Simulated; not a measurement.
# SePt, PBE: a self-consistent calculation at fixed positions

Program: an electronic-structure code (development build), plane waves with its own PAW datasets. The cell is a known structure type with other elements put in, then strained and with its atoms displaced. It was generated, and needn't be a real material.

## Input

Lengths are in Å, energies in eV and positions fractional. Keys for the starting density, mixing and convergence are left out.

```yaml
crystal:
  lattice:
    - [0.00253, 2.69255, 2.703596]
    - [2.771764, -0.022841, 2.728967]
    - [2.722792, 2.668949, 0.026131]
  atoms:
    - { symbol: Se, position: [0.537207, 0.485854, 0.507321] }
    - { symbol: Pt, position: [0.014607, 0.006227, 0.987222] }
kpoints:
  mp_grid: { grid: [6, 6, 6], shift: [0.5, 0.5, 0.5] }
magnetization:
  spin_polarized: false
scf:
  occupations: { method: fermi_dirac }
  lower_state_search: "off"
hamiltonian:
  pseudopotentials: { kind: paw }
  xc: pbe
basis:
  ecutwfc: 420
```

## Result

- Free energy: -17992.0468 eV per cell, -8996.0234 eV per atom (its zero depends on the PAW datasets)
- Energy extrapolated to zero smearing: -17992.0296 eV per cell
- Valence electrons: 34
- k-points at the start of the run: 108
- Spin: not polarised

Electrons near each atom are the smooth valence density's integral over a sphere (radii in Å: Se 1.40, Pt 1.40). The spheres may overlap, only waves up to 11 Å⁻¹ are summed, and the values aren't ionic charges.

| Atom | Electrons |
|---|---|
| Se 1 | 14.98 |
| Pt 2 | 16.84 |

Long-wave Fourier components of the smooth valence density, as its integral over the cell times exp(-iG·r), in electrons:

| h k l | d, Å | Re | Im |
|---|---|---|---|
| 0 1 0 | 3.170 | 0.25 | -1.44 |
| 1 1 1 | 3.135 | 0.37 | 1.54 |
| 1 0 0 | 3.131 | 0.43 | 1.54 |
| 0 0 1 | 3.095 | 0.12 | 1.41 |
| 0 1 1 | 2.745 | 20.1 | 0.84 |
| 1 1 0 | 2.703 | 19.6 | -2.72 |
| 1 0 1 | 2.692 | 19.3 | -2.85 |
| 1 2 1 | 1.944 | 13.6 | -1.31 |
| 1 -1 0 | 1.939 | 13.2 | -2.70 |
| 1 0 -1 | 1.908 | 13.1 | -2.39 |
| 2 1 1 | 1.908 | 12.6 | -3.88 |
| 0 1 -1 | 1.907 | 13.2 | 0.29 |
| 1 1 2 | 1.906 | 13.1 | -1.56 |
| 0 2 1 | 1.667 | -1.94 | -0.85 |

This state isn't known to be the ground state.
